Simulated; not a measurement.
# F6PdHg, a composed functional: a self-consistent calculation at fixed positions

Program: an electronic-structure code (development build), plane waves with its own PAW datasets. The cell is a slab in vacuum. It was generated, and needn't be a real material.

## Input

Lengths are in Å, energies in eV and positions fractional. Keys for the starting density, mixing and convergence are left out.

```yaml
crystal:
  lattice:
    - [5.711303, 0.0, 0.0]
    - [-2.585456, -4.588079, 0.0]
    - [0.0, 0.0, 20.54790423]
  atoms:
    - { symbol: F, position: [0.63038, 0.867662, 0.54917346] }
    - { symbol: F, position: [0.716863, 0.338467, 0.4791905] }
    - { symbol: F, position: [0.736846, 0.956515, 0.42832165] }
    - { symbol: F, position: [0.141414, 0.43298, 0.44393232] }
    - { symbol: F, position: [0.05328, 0.931526, 0.50010497] }
    - { symbol: F, position: [0.035662, 0.392013, 0.58633251] }
    - { symbol: Pd, position: [0.866481, 0.161127, 0.5016508], spin: 1.0 }
    - { symbol: Hg, position: [0.529703, 0.532989, 0.41366749] }
kpoints:
  mp_grid: { grid: [4, 4, 1], shift: [0.5, 0.0, 0.0] }
magnetization:
  spin_polarized: true
scf:
  occupations: { method: cold, width: 0.0268 }
hamiltonian:
  pseudopotentials: { kind: paw }
  xc:
    exchange: { pbe: { weight: 1.0, kappa: 0.97, mu: 0.2035 } }
    correlation: lda
efield:
  axis: 3
  dipole_correction: true
  amplitude: -0.186
basis:
  ecutwfc: 420
```

## Result

- Free energy: -25790.0890 eV per cell, -3223.7611 eV per atom (its zero depends on the PAW datasets)
- Energy extrapolated to zero smearing: -25790.0890 eV per cell
- Valence electrons: 80
- k-points at the start of the run: 8
- Spin: collinear, with every site's spin moment under 0.01 μB

Electrons near each atom are the smooth valence density's integral over a sphere (radii in Å: F 0.96, Pd 1.40, Hg 1.40). The spheres may overlap, only waves up to 11 Å⁻¹ are summed, and the values aren't ionic charges.

| Atom | Electrons |
|---|---|
| F 1 | 6.72 |
| F 2 | 7.01 |
| F 3 | 6.86 |
| F 4 | 6.74 |
| F 5 | 6.65 |
| F 6 | 6.53 |
| Pd 7 | 19.36 |
| Hg 8 | 18.52 |

Long-wave Fourier components of the smooth valence density, as its integral over the cell times exp(-iG·r), in electrons:

| h k l | d, Å | Re | Im |
|---|---|---|---|
| 0 0 1 | 20.548 | -74.0 | -10.4 |
| 0 0 2 | 10.274 | 57.8 | 17.7 |
| 0 0 3 | 6.849 | -36.3 | -20.1 |
| 0 0 4 | 5.137 | 15.6 | 17.5 |
| 1 0 0 | 4.976 | 4.08 | 22.7 |
| 1 0 1 | 4.836 | -2.84 | -12.5 |
| 1 0 -1 | 4.836 | -8.10 | -30.9 |
| 1 -1 0 | 4.720 | 8.17 | 29.0 |
| 1 -1 1 | 4.600 | -6.53 | -36.3 |
| 1 -1 -1 | 4.600 | -6.18 | -17.3 |
| 0 1 0 | 4.588 | -5.85 | -11.7 |
| 1 0 2 | 4.478 | 4.80 | 3.95 |
| 1 0 -2 | 4.478 | 13.4 | 33.8 |
| 0 1 1 | 4.478 | 4.85 | 18.2 |

This state isn't known to be the ground state.
